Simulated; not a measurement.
# IrF6K, PBE: a self-consistent calculation at fixed positions

Program: an electronic-structure code (development build), plane waves with its own PAW datasets. The cell is a known structure type with other elements put in, then strained and with its atoms displaced. It was generated, and needn't be a real material.

## Input

Lengths are in Å, energies in eV and positions fractional. Keys for the starting density, mixing and convergence are left out.

```yaml
crystal:
  lattice:
    - [5.146227, 0.016202, 0.007302]
    - [-0.627136, 5.004375, 0.024914]
    - [-0.638337, -0.691574, 5.112533]
  atoms:
    - { symbol: Ir, position: [0.025885, 0.012659, 0.035898] }
    - { symbol: F, position: [0.661309, 0.806134, 0.104944] }
    - { symbol: F, position: [0.050962, 0.704349, 0.796141] }
    - { symbol: F, position: [0.800734, 0.08307, 0.700629] }
    - { symbol: F, position: [0.276684, 0.137745, 0.855805] }
    - { symbol: F, position: [0.913809, 0.258507, 0.223446] }
    - { symbol: F, position: [0.241105, 0.887704, 0.302245] }
    - { symbol: K, position: [0.489998, 0.490874, 0.533817] }
kpoints:
  mp_grid: { grid: [4, 4, 4], shift: [0.5, 0.5, 0.5] }
magnetization:
  spin_polarized: false
scf:
  occupations: { method: fermi_dirac }
  lower_state_search: "off"
hamiltonian:
  pseudopotentials: { kind: paw }
  xc: pbe
basis:
  ecutwfc: 420
```

## Result

- Free energy: -18319.7174 eV per cell, -2289.9647 eV per atom (its zero depends on the PAW datasets)
- Energy extrapolated to zero smearing: -18319.5607 eV per cell
- Valence electrons: 68
- k-points at the start of the run: 32
- Spin: not polarised

Electrons near each atom are the smooth valence density's integral over a sphere (radii in Å: Ir 1.40, F 0.96, K 1.40). The spheres may overlap, only waves up to 11 Å⁻¹ are summed, and the values aren't ionic charges.

| Atom | Electrons |
|---|---|
| Ir 1 | 17.22 |
| F 2 | 6.62 |
| F 3 | 6.71 |
| F 4 | 6.64 |
| F 5 | 6.77 |
| F 6 | 6.86 |
| F 7 | 6.70 |
| K 8 | 7.78 |

Long-wave Fourier components of the smooth valence density, as the integral over the cell of the density times exp(-iG·r), in electrons:

| h k l | d, Å | Re | Im |
|---|---|---|---|
| 0 0 1 | 5.117 | 14.3 | -0.42 |
| 1 0 0 | 5.060 | 15.8 | -2.37 |
| 0 1 0 | 4.965 | 21.1 | 0.57 |
| 1 0 -1 | 3.873 | 14.6 | -0.17 |
| 0 1 -1 | 3.817 | 15.4 | 4.19 |
| 1 -1 0 | 3.814 | 13.5 | 0.40 |
| 1 0 1 | 3.374 | 15.4 | -1.32 |
| 0 1 1 | 3.354 | 18.1 | -1.08 |
| 1 1 0 | 3.324 | 16.1 | -5.54 |
| 1 -1 -1 | 3.065 | 4.13 | -2.39 |
| 1 -1 1 | 3.051 | 14.5 | 0.90 |
| 1 1 -1 | 3.043 | 11.4 | -1.17 |
| 1 1 1 | 2.587 | -19.6 | -7.06 |
| 0 0 2 | 2.558 | -5.33 | -4.12 |

This state isn't known to be the ground state.
